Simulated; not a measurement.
# Sc8, a composed functional: a self-consistent calculation at fixed positions

Program: an electronic-structure code (development build), plane waves with its own PAW datasets. The cell is strained, with displaced atoms. It was generated, and needn't be a real material.

## Input

Lengths are in Å, energies in eV and positions fractional. Keys for the starting density, mixing and convergence are left out.

```yaml
crystal:
  lattice:
    - [-4.469086, 2.170432, 2.20981]
    - [2.233346, -2.188249, 4.435045]
    - [4.613427, 4.594108, 0.035438]
  atoms:
    - { symbol: Sc, position: [0.99565, 0.987146, 0.978761] }
    - { symbol: Sc, position: [0.986666, 0.930512, 0.478273] }
    - { symbol: Sc, position: [0.98366, 0.509288, 0.770066] }
    - { symbol: Sc, position: [0.991424, 0.542872, 0.232652] }
    - { symbol: Sc, position: [0.503051, 0.752984, 0.116866] }
    - { symbol: Sc, position: [0.45627, 0.74614, 0.604289] }
    - { symbol: Sc, position: [0.522743, 0.285722, 0.366865] }
    - { symbol: Sc, position: [0.490825, 0.266484, 0.85762] }
kpoints:
  mp_grid: { grid: [4, 4, 3], shift: [0.0, 0.0, 0.5] }
magnetization:
  spin_polarized: false
scf:
  occupations: { method: fermi_dirac }
  lower_state_search: "off"
hamiltonian:
  pseudopotentials: { kind: paw }
  xc: { exchange: r2scan, correlation: pbe }
basis:
  ecutwfc: 500
```

## Result

- Free energy: -17121.7327 eV per cell, -2140.2166 eV per atom (its zero depends on the PAW datasets)
- Energy extrapolated to zero smearing: -17121.5382 eV per cell
- Valence electrons: 88
- k-points at the start of the run: 26
- Spin: not polarised

Electrons near each atom are the smooth valence density's integral over a sphere (radii in Å: Sc 1.40). The spheres may overlap, only waves up to 11 Å⁻¹ are summed, and the values aren't ionic charges.

| Atom | Electrons |
|---|---|
| Sc 1 | 9.53 |
| Sc 2 | 9.60 |
| Sc 3 | 9.59 |
| Sc 4 | 9.67 |
| Sc 5 | 9.59 |
| Sc 6 | 9.58 |
| Sc 7 | 9.46 |
| Sc 8 | 9.51 |

Long-wave Fourier components of the smooth valence density, as its integral over the cell times exp(-iG·r), in electrons:

| h k l | d, Å | Re | Im |
|---|---|---|---|
| 0 0 1 | 6.209 | 1.33 | -0.29 |
| 0 1 0 | 5.346 | -3.59 | 7.85 |
| 1 0 0 | 5.113 | 0.38 | 0.90 |
| 1 0 -1 | 4.701 | 0.07 | 0.29 |
| 0 1 -1 | 4.135 | -3.15 | -2.84 |
| 1 -1 0 | 4.059 | -0.04 | -7.05 |
| 0 1 1 | 3.972 | 2.71 | -2.23 |
| 1 -1 -1 | 3.776 | 1.23 | 2.86 |
| 1 0 1 | 3.468 | 4.13 | 0.65 |
| 1 1 0 | 3.414 | 3.85 | 5.28 |
| 1 1 -1 | 3.327 | -4.89 | -2.21 |
| 1 -1 1 | 3.114 | -0.08 | 0.89 |
| 0 0 2 | 3.104 | 0.18 | 3.52 |
| 1 0 -2 | 3.099 | 2.06 | -4.24 |

This state isn't known to be the ground state.
